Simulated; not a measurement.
# Mg2S2O7, a composed functional: a self-consistent calculation at fixed positions

Program: an electronic-structure code (development build), plane waves with its own PAW datasets. The cell is a crystal's, with a point defect. It was generated, and needn't be a real material.

## Input

Lengths are in Å, energies in eV and positions fractional. Keys for the starting density, mixing and convergence are left out.

```yaml
crystal:
  lattice:
    - [2.579264, 3.960699, 0.006143]
    - [2.574955, -3.95787, 0.056648]
    - [-0.078835, 0.04163, -6.500936]
  atoms:
    - { symbol: Mg, position: [0.000383, 0.025607, 0.016813] }
    - { symbol: Mg, position: [0.002737, 0.009276, 0.493162] }
    - { symbol: S, position: [0.352259, 0.635761, 0.739875] }
    - { symbol: S, position: [0.616525, 0.378027, 0.243622] }
    - { symbol: O, position: [0.242963, 0.746891, 0.932937] }
    - { symbol: O, position: [0.731736, 0.229171, 0.052175] }
    - { symbol: O, position: [0.249343, 0.757395, 0.5635] }
    - { symbol: O, position: [0.72047, 0.781929, 0.745926] }
    - { symbol: O, position: [0.274601, 0.216245, 0.239718] }
    - { symbol: O, position: [0.780977, 0.718285, 0.247137] }
    - { symbol: O, position: [0.224413, 0.266026, 0.756603] }
kpoints:
  mp_grid: { grid: [4, 4, 3], shift: [0.0, 0.0, 0.0] }
magnetization:
  spin_polarized: false
scf:
  occupations: { method: tetrahedron }
  lower_state_search: "off"
hamiltonian:
  pseudopotentials: { kind: paw }
  xc: { exchange: { slater: 0.43, pbe: 0.57 }, correlation: pbe }
basis:
  ecutwfc: 420
```

## Result

- Free energy: -9492.7254 eV per cell, -862.9750 eV per atom (its zero depends on the PAW datasets)
- Valence electrons: 74
- k-points at the start of the run: 26
- Spin: not polarised

Electrons near each atom are the smooth valence density's integral over a sphere (radii in Å: Mg 1.40, S 1.32, O 0.95). The spheres may overlap, only waves up to 11 Å⁻¹ are summed, and the values aren't ionic charges.

| Atom | Electrons |
|---|---|
| Mg 1 | 9.93 |
| Mg 2 | 9.34 |
| S 3 | 9.00 |
| S 4 | 8.33 |
| O 5 | 5.86 |
| O 6 | 5.79 |
| O 7 | 5.95 |
| O 8 | 5.80 |
| O 9 | 6.00 |
| O 10 | 5.98 |
| O 11 | 5.80 |

Long-wave Fourier components of the smooth valence density, as its integral over the cell times exp(-iG·r), in electrons:

| h k l | d, Å | Re | Im |
|---|---|---|---|
| 0 0 1 | 6.499 | 5.84 | 1.30 |
| 1 0 0 | 4.322 | 10.9 | -5.73 |
| 0 1 0 | 4.316 | 12.4 | 3.48 |
| 1 -1 0 | 3.959 | 18.6 | 0.42 |
| 0 1 -1 | 3.642 | 10.4 | -5.59 |
| 1 0 -1 | 3.621 | -10.1 | 5.08 |
| 1 0 1 | 3.577 | 9.62 | 3.70 |
| 0 1 1 | 3.551 | -9.44 | -6.72 |
| 1 -1 1 | 3.401 | -15.8 | -2.99 |
| 1 -1 -1 | 3.362 | 7.38 | 4.69 |
| 0 0 2 | 3.249 | 0.70 | -4.58 |
| 0 1 -2 | 2.631 | 17.9 | 2.38 |
| 1 0 -2 | 2.614 | 12.6 | -2.07 |
| 1 0 2 | 2.581 | 17.4 | -2.53 |

This state isn't known to be the ground state.
